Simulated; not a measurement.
# Y4Mo2Si4As2, a composed functional: a self-consistent calculation at fixed positions

Program: an electronic-structure code (development build), plane waves with its own PAW datasets. The cell is a known structure type with other elements put in, then strained and with its atoms displaced. It was generated, and needn't be a real material.

## Input

Lengths are in Å, energies in eV and positions fractional. Keys for the starting density, mixing and convergence are left out.

```yaml
crystal:
  lattice:
    - [7.342569, -0.068866, 0.078812]
    - [-0.068866, 7.359091, -0.000177]
    - [0.047567, -0.000107, 4.507328]
  atoms:
    - { symbol: "Y", position: [0.193155, 0.680512, 0.501183] }
    - { symbol: "Y", position: [0.32472, 0.146441, 0.53495] }
    - { symbol: "Y", position: [0.795833, 0.31904, 0.496371] }
    - { symbol: "Y", position: [0.675322, 0.822491, 0.488344] }
    - { symbol: Mo, position: [0.993924, 0.992842, 0.008666] }
    - { symbol: Mo, position: [0.483714, 0.464226, 0.990657] }
    - { symbol: Si, position: [0.626987, 0.097953, 0.944663] }
    - { symbol: Si, position: [0.877708, 0.643977, 0.014264] }
    - { symbol: Si, position: [0.346345, 0.903517, 0.976622] }
    - { symbol: Si, position: [0.118608, 0.382148, 0.981515] }
    - { symbol: As, position: [0.032979, 0.994502, 0.496825] }
    - { symbol: As, position: [0.479584, 0.49887, 0.473683] }
kpoints:
  mp_grid: { grid: [3, 3, 4], shift: [0.0, 0.5, 0.0] }
magnetization:
  spin_polarized: false
scf:
  occupations: { method: fermi_dirac }
  lower_state_search: "off"
hamiltonian:
  pseudopotentials: { kind: paw }
  xc: { exchange: { rpw86: 0.62, b88: 0.38 }, correlation: pbe }
basis:
  ecutwfc: 420
```

## Result

- Free energy: -37826.0634 eV per cell, -3152.1720 eV per atom (its zero depends on the PAW datasets)
- Energy extrapolated to zero smearing: -37825.9692 eV per cell
- Valence electrons: 118
- k-points at the start of the run: 19
- Spin: not polarised

Electrons near each atom are the smooth valence density's integral over a sphere (radii in Å: Y 1.40, Mo 1.40, Si 1.40, As 1.40). The spheres may overlap, only waves up to 11 Å⁻¹ are summed, and the values aren't ionic charges.

| Atom | Electrons |
|---|---|
| Y 1 | 9.08 |
| Y 2 | 9.17 |
| Y 3 | 8.90 |
| Y 4 | 8.93 |
| Mo 5 | 12.90 |
| Mo 6 | 12.82 |
| Si 7 | 3.33 |
| Si 8 | 3.19 |
| Si 9 | 3.36 |
| Si 10 | 3.15 |
| As 11 | 14.99 |
| As 12 | 14.99 |

Long-wave Fourier components of the smooth valence density, as its integral over the cell times exp(-iG·r), in electrons:

| h k l | d, Å | Re | Im |
|---|---|---|---|
| 0 1 0 | 7.358 | 3.15 | -0.57 |
| 1 0 0 | 7.340 | -2.11 | -5.57 |
| 1 -1 0 | 5.246 | 35.1 | -4.92 |
| 1 1 0 | 5.149 | 37.3 | 3.30 |
| 0 0 1 | 4.507 | -24.4 | -0.01 |
| 1 0 1 | 3.877 | 4.05 | 2.31 |
| 0 1 1 | 3.844 | 1.34 | -0.54 |
| 0 1 -1 | 3.843 | -2.86 | -4.65 |
| 1 0 -1 | 3.805 | 0.41 | 3.28 |
| 0 2 0 | 3.679 | 27.2 | 4.66 |
| 2 0 0 | 3.670 | 21.2 | 0.13 |
| 1 -1 1 | 3.444 | 0.62 | -1.54 |
| 1 1 1 | 3.417 | -4.69 | 1.85 |
| 1 -1 -1 | 3.393 | -2.34 | 3.21 |

This state isn't known to be the ground state.
